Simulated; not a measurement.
# B2Si6Ba2Na2, BLYP: a self-consistent calculation at fixed positions

Program: an electronic-structure code (development build), plane waves with its own PAW datasets. The cell is a known structure type with other elements put in, at an estimated volume. It was generated, and needn't be a real material.

## Input

Lengths are in Å, energies in eV and positions fractional. Keys for the starting density, mixing and convergence are left out.

```yaml
crystal:
  lattice:
    - [5.11922, 2.977511, 0.0]
    - [5.11922, -2.977511, 0.0]
    - [1.028395, 0.0, -6.529899]
  atoms:
    - { symbol: B, position: [0.8321, 0.8321, 0.7574] }
    - { symbol: B, position: [0.1679, 0.1679, 0.2426] }
    - { symbol: Si, position: [0.7022, 0.7022, 0.6795] }
    - { symbol: Si, position: [0.2978, 0.2978, 0.3205] }
    - { symbol: Ba, position: [0.16655, 0.16655, 0.75665] }
    - { symbol: Ba, position: [0.83345, 0.83345, 0.24335] }
    - { symbol: Si, position: [0.6854, 0.1102, 0.7904] }
    - { symbol: Si, position: [0.8898, 0.3146, 0.2096] }
    - { symbol: Si, position: [0.3146, 0.8898, 0.2096] }
    - { symbol: Si, position: [0.1102, 0.6854, 0.7904] }
    - { symbol: Na, position: [0.5, 0.5, 0.0] }
    - { symbol: Na, position: [0.5, 0.5, 0.5] }
kpoints:
  mp_grid: { grid: [4, 4, 3], shift: [0.0, 0.0, 0.5] }
magnetization:
  spin_polarized: false
scf:
  occupations: { method: fermi_dirac }
  lower_state_search: "off"
hamiltonian:
  pseudopotentials: { kind: paw }
  xc: blyp
basis:
  ecutwfc: 420
```

## Result

- Free energy: -19036.1819 eV per cell, -1586.3485 eV per atom (its zero depends on the PAW datasets)
- Energy extrapolated to zero smearing: -19036.0720 eV per cell
- Valence electrons: 68
- k-points at the start of the run: 17
- Spin: not polarised

Electrons near each atom are the smooth valence density's integral over a sphere (radii in Å: B 1.15, Si 1.40, Ba 1.40, Na 1.40). The spheres may overlap, only waves up to 11 Å⁻¹ are summed, and the values aren't ionic charges.

| Atom | Electrons |
|---|---|
| B 1 | 4.69 |
| B 2 | 4.69 |
| Si 3 | 4.18 |
| Si 4 | 4.18 |
| Ba 5 | 7.61 |
| Ba 6 | 7.61 |
| Si 7 | 4.26 |
| Si 8 | 4.26 |
| Si 9 | 4.26 |
| Si 10 | 4.26 |
| Na 11 | 8.83 |
| Na 12 | 8.77 |

Long-wave Fourier components of the smooth valence density, as its integral over the cell times exp(-iG·r), in electrons:

| h k l | d, Å | Re | Im |
|---|---|---|---|
| 0 0 1 | 6.530 | 1.36 | 0.00 |
| 0 1 0 | 5.132 | -6.42 | 0.00 |
| 1 0 0 | 5.132 | -6.42 | 0.00 |
| 1 1 0 | 5.057 | 5.41 | 0.00 |
| 1 1 1 | 4.338 | 1.94 | 0.00 |
| 0 1 1 | 4.199 | 2.16 | 0.00 |
| 1 0 1 | 4.199 | 2.16 | 0.00 |
| 0 1 -1 | 3.888 | 0.47 | 0.00 |
| 1 0 -1 | 3.888 | 0.47 | 0.00 |
| 1 1 -1 | 3.727 | 1.61 | 0.00 |
| 0 0 2 | 3.265 | -4.44 | 0.00 |
| 1 -1 0 | 2.978 | 21.8 | 0.00 |
| 1 1 2 | 2.961 | 15.4 | 0.00 |
| 1 2 0 | 2.934 | -21.8 | 0.00 |

This state isn't known to be the ground state.
